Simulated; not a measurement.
# Ni2S4InFe, r2SCAN: a self-consistent calculation at fixed positions

Program: an electronic-structure code (development build), plane waves with its own PAW datasets. The cell is a known structure type with other elements put in, then strained and with its atoms displaced. It was generated, and needn't be a real material.

## Input

Lengths are in Å, energies in eV and positions fractional. Keys for the starting density, mixing and convergence are left out.

```yaml
crystal:
  lattice:
    - [5.383519, 0.027963, -0.019399]
    - [0.027963, 5.340713, -0.036056]
    - [-0.019399, -0.036056, 5.352423]
  atoms:
    - { symbol: Ni, position: [0.992339, 0.514237, 0.49117] }
    - { symbol: Ni, position: [0.496929, 0.003574, 0.491233] }
    - { symbol: S, position: [0.255878, 0.244149, 0.215709] }
    - { symbol: S, position: [0.282425, 0.754492, 0.754667] }
    - { symbol: S, position: [0.742795, 0.721242, 0.232991] }
    - { symbol: S, position: [0.772341, 0.26675, 0.758] }
    - { symbol: In, position: [0.05835, 0.009275, 0.997555] }
    - { symbol: Fe, position: [0.51733, 0.503673, 0.960457] }
kpoints:
  mp_grid: { grid: [4, 4, 4], shift: [0.5, 0.5, 0.0] }
magnetization:
  spin_polarized: true
scf:
  occupations: { method: methfessel_paxton, width: 0.1771 }
hamiltonian:
  pseudopotentials: { kind: paw }
  xc: r2scan
basis:
  ecutwfc: 500
```

## Result

- Free energy: -25412.6761 eV per cell, -3176.5845 eV per atom (its zero depends on the PAW datasets)
- Energy extrapolated to zero smearing: -25412.6786 eV per cell
- Valence electrons: 89
- k-points at the start of the run: 32
- Spin: collinear
- Total spin moment of the cell: about 1.0 μB

Electrons near each atom are the smooth valence density's integral over a sphere (radii in Å: Ni 1.38, S 1.32, In 1.40, Fe 1.40). The spheres may overlap, only waves up to 11 Å⁻¹ are summed, and the values aren't ionic charges. The spin moments are the program's own, from other spheres that don't overlap.

| Atom | Electrons | Spin moment, μB |
|---|---|---|
| Ni 1 | 17.47 | -1.02 |
| Ni 2 | 17.38 | -1.15 |
| S 3 | 5.82 | 0.00 |
| S 4 | 5.72 | 0.00 |
| S 5 | 5.50 | -0.05 |
| S 6 | 5.57 | -0.02 |
| In 7 | 12.12 | 0.00 |
| Fe 8 | 15.89 | 2.90 |

Long-wave Fourier components of the smooth valence density, as its integral over the cell times exp(-iG·r), in electrons:

| h k l | d, Å | Re | Im |
|---|---|---|---|
| 1 0 0 | 5.383 | -4.86 | -1.67 |
| 0 0 1 | 5.352 | -6.36 | 1.92 |
| 0 1 0 | 5.340 | -4.57 | 0.76 |
| 1 1 0 | 3.811 | -9.17 | -7.30 |
| 1 0 -1 | 3.809 | -3.66 | 0.28 |
| 0 1 -1 | 3.806 | -3.37 | 1.00 |
| 1 0 1 | 3.782 | -4.23 | -5.58 |
| 1 -1 0 | 3.772 | -8.45 | -6.45 |
| 0 1 1 | 3.755 | -3.59 | -4.45 |
| 1 1 -1 | 3.126 | 43.9 | -20.9 |
| 1 -1 1 | 3.090 | 45.4 | -7.46 |
| 1 1 1 | 3.083 | 45.9 | 9.89 |
| 1 -1 -1 | 3.076 | 47.3 | 5.59 |
| 2 0 0 | 2.692 | 32.8 | -3.74 |

This state isn't known to be the ground state.
